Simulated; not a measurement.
# NdB6, r2SCAN: a self-consistent calculation at fixed positions

Program: an electronic-structure code (development build), plane waves with its own PAW datasets. The cell is a known structure type with other elements put in, then strained and with its atoms displaced. It was generated, and needn't be a real material.

## Input

Lengths are in Å, energies in eV and positions fractional. Keys for the starting density, mixing and convergence are left out.

```yaml
crystal:
  lattice:
    - [4.171204, 0.027058, 0.00629]
    - [0.027058, 4.146393, 0.017272]
    - [0.00629, 0.017272, 4.191399]
  atoms:
    - { symbol: Nd, position: [0.497045, 0.500428, 0.503422] }
    - { symbol: B, position: [0.018294, 0.041467, 0.304021] }
    - { symbol: B, position: [0.99538, 0.053313, 0.675307] }
    - { symbol: B, position: [0.294661, 0.00514, 0.016971] }
    - { symbol: B, position: [0.703327, 0.980806, 0.978104] }
    - { symbol: B, position: [0.01118, 0.264615, 0.006248] }
    - { symbol: B, position: [0.99302, 0.707562, 0.021831] }
kpoints:
  mp_grid: { grid: [4, 4, 4], shift: [0.0, 0.5, 0.0] }
magnetization:
  spin_polarized: false
scf:
  occupations: { method: fermi_dirac }
  lower_state_search: standard
hamiltonian:
  pseudopotentials: { kind: paw }
  xc: r2scan
basis:
  ecutwfc: 500
```

## Result

- Free energy: -8284.2711 eV per cell, -1183.4673 eV per atom (its zero depends on the PAW datasets)
- Energy extrapolated to zero smearing: -8284.1035 eV per cell
- Valence electrons: 32
- k-points at the start of the run: 32
- Spin: not polarised

Electrons near each atom are the smooth valence density's integral over a sphere (radii in Å: Nd 1.40, B 1.15). The spheres may overlap, only waves up to 11 Å⁻¹ are summed, and the values aren't ionic charges.

| Atom | Electrons |
|---|---|
| Nd 1 | 11.46 |
| B 2 | 3.83 |
| B 3 | 3.52 |
| B 4 | 3.67 |
| B 5 | 3.51 |
| B 6 | 3.92 |
| B 7 | 3.33 |

Long-wave Fourier components of the smooth valence density, as the integral over the cell of the density times exp(-iG·r), in electrons:

| h k l | d, Å | Re | Im |
|---|---|---|---|
| 0 0 1 | 4.191 | -2.48 | -0.22 |
| 1 0 0 | 4.171 | -2.02 | -0.42 |
| 0 1 0 | 4.146 | -1.79 | -1.08 |
| 1 0 1 | 2.961 | 6.78 | -0.40 |
| 0 1 1 | 2.960 | 7.78 | 0.21 |
| 1 1 0 | 2.960 | 7.38 | -1.04 |
| 1 0 -1 | 2.952 | 7.77 | 0.60 |
| 0 1 -1 | 2.936 | 7.37 | 0.53 |
| 1 -1 0 | 2.921 | 8.03 | 0.95 |
| 1 1 1 | 2.427 | -7.01 | 0.11 |
| 1 1 -1 | 2.409 | -6.39 | -0.03 |
| 1 -1 -1 | 2.401 | -5.57 | -0.23 |
| 1 -1 1 | 2.393 | -6.51 | -0.21 |
| 0 0 2 | 2.096 | 5.24 | -0.47 |

This state isn't known to be the ground state. Spin polarisation was switched off, and a magnetic state may lie much lower.
